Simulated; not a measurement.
# Zn2Ni2Cu4, a composed functional: a self-consistent calculation at fixed positions

Program: an electronic-structure code (development build), plane waves with its own PAW datasets. The cell is a slab in vacuum. It was generated, and needn't be a real material.

## Input

Lengths are in Å, energies in eV and positions fractional. Keys for the starting density, mixing and convergence are left out.

```yaml
crystal:
  lattice:
    - [5.278288, 0.0, 0.0]
    - [-0.000417, -3.722748, 0.0]
    - [0.0, 0.0, 17.959365]
  atoms:
    - { symbol: Zn, position: [0.363769, 0.501786, 0.036112] }
    - { symbol: Zn, position: [0.878406, 0.505708, 0.183984] }
    - { symbol: Ni, position: [0.629067, 0.994236, 0.113638] }
    - { symbol: Ni, position: [0.128136, 0.002655, 0.259866] }
    - { symbol: Cu, position: [0.127443, 0.005701, 0.113103] }
    - { symbol: Cu, position: [0.623449, 0.001674, 0.262956] }
    - { symbol: Cu, position: [0.878451, 0.48951, 0.036429] }
    - { symbol: Cu, position: [0.384473, 0.497104, 0.183014] }
kpoints:
  mp_grid: { grid: [4, 5, 1], shift: [0.0, 0.0, 0.0] }
magnetization:
  spin_polarized: false
scf:
  occupations: { method: gaussian, width: 0.0595 }
  lower_state_search: "off"
hamiltonian:
  pseudopotentials: { kind: paw }
  xc: { exchange: { b88: 0.44, slater: 0.56 }, correlation: pbe }
basis:
  ecutwfc: 420
```

## Result

- Free energy: -44388.7757 eV per cell, -5548.5970 eV per atom (its zero depends on the PAW datasets)
- Energy extrapolated to zero smearing: -44388.7743 eV per cell
- Valence electrons: 136
- k-points at the start of the run: 11
- Spin: not polarised

Electrons near each atom are the smooth valence density's integral over a sphere (radii in Å: Zn 1.40, Ni 1.38, Cu 1.40). The spheres may overlap, only waves up to 11 Å⁻¹ are summed, and the values aren't ionic charges.

| Atom | Electrons |
|---|---|
| Zn 1 | 11.11 |
| Zn 2 | 11.39 |
| Ni 3 | 17.50 |
| Ni 4 | 17.22 |
| Cu 5 | 18.59 |
| Cu 6 | 18.26 |
| Cu 7 | 18.29 |
| Cu 8 | 18.57 |

Long-wave Fourier components of the smooth valence density, as its integral over the cell times exp(-iG·r), in electrons:

| h k l | d, Å | Re | Im |
|---|---|---|---|
| 0 0 1 | 17.959 | 67.5 | -95.5 |
| 0 0 2 | 8.980 | -23.4 | -65.5 |
| 0 0 3 | 5.987 | -16.2 | -4.66 |
| 1 0 0 | 5.278 | 0.02 | -0.39 |
| 1 0 1 | 5.064 | 1.25 | 5.53 |
| 1 0 -1 | 5.064 | 7.03 | -2.64 |
| 1 0 2 | 4.550 | 7.06 | 6.00 |
| 1 0 -2 | 4.550 | 11.9 | 5.65 |
| 0 0 4 | 4.490 | 13.6 | -13.0 |
| 1 0 3 | 3.959 | 10.8 | 1.45 |
| 1 0 -3 | 3.959 | 5.01 | 14.3 |
| 0 1 0 | 3.723 | 11.1 | -1.33 |
| 0 1 1 | 3.645 | -14.0 | -22.6 |
| 0 1 -1 | 3.645 | -12.8 | 20.8 |

This state isn't known to be the ground state.
